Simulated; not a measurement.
# As2Y2C, a composed functional: a self-consistent calculation at fixed positions

Program: an electronic-structure code (development build), plane waves with its own PAW datasets. The cell is a known structure type with other elements put in, at an estimated volume. It was generated, and needn't be a real material.

## Input

Lengths are in Å, energies in eV and positions fractional. Keys for the starting density, mixing and convergence are left out.

```yaml
crystal:
  lattice:
    - [2.057479, 3.563655, 0.0]
    - [-2.057479, 3.563655, 0.0]
    - [0.0, 0.0, 6.750913]
  atoms:
    - { symbol: As, position: [0.3333, 0.3334, 0.607] }
    - { symbol: As, position: [0.6667, 0.6666, 0.393] }
    - { symbol: "Y", position: [0.3333, 0.3334, 0.2265] }
    - { symbol: "Y", position: [0.6667, 0.6666, 0.7735] }
    - { symbol: C, position: [0.0, 0.0, 0.0] }
kpoints:
  mp_grid: { grid: [5, 5, 3], shift: [0.0, 0.0, 0.5] }
magnetization:
  spin_polarized: false
scf:
  occupations: { method: cold, width: 0.0919 }
  lower_state_search: "off"
hamiltonian:
  pseudopotentials: { kind: paw }
  xc: { exchange: { b88: 0.45, pbe: 0.55 }, correlation: lda }
basis:
  ecutwfc: 420
```

## Result

- Free energy: -17847.1131 eV per cell, -3569.4226 eV per atom (its zero depends on the PAW datasets)
- Energy extrapolated to zero smearing: -17847.1109 eV per cell
- Valence electrons: 56
- k-points at the start of the run: 24
- Spin: not polarised

Electrons near each atom are the smooth valence density's integral over a sphere (radii in Å: As 1.40, Y 1.40, C 1.06). The spheres may overlap, only waves up to 11 Å⁻¹ are summed, and the values aren't ionic charges.

| Atom | Electrons |
|---|---|
| As 1 | 14.46 |
| As 2 | 14.46 |
| Y 3 | 9.16 |
| Y 4 | 9.16 |
| C 5 | 3.34 |

Long-wave Fourier components of the smooth valence density, as its integral over the cell times exp(-iG·r), in electrons:

| h k l | d, Å | Re | Im |
|---|---|---|---|
| 0 0 1 | 6.751 | -15.1 | 0.00 |
| 0 1 0 | 3.564 | -14.7 | 0.00 |
| 1 0 0 | 3.564 | -14.7 | 0.00 |
| 1 1 0 | 3.564 | -14.7 | 0.00 |
| 0 0 2 | 3.376 | -3.99 | 0.00 |
| 0 1 1 | 3.151 | 11.6 | 0.00 |
| 0 1 -1 | 3.151 | 8.21 | 0.00 |
| 1 0 1 | 3.151 | 11.6 | 0.00 |
| 1 0 -1 | 3.151 | 8.19 | 0.00 |
| 1 1 1 | 3.151 | 8.19 | 0.00 |
| 1 1 -1 | 3.151 | 11.6 | 0.00 |
| 0 1 2 | 2.451 | -12.9 | 0.00 |
| 0 1 -2 | 2.451 | 20.4 | 0.00 |
| 1 0 2 | 2.451 | -12.9 | 0.00 |

This state isn't known to be the ground state.
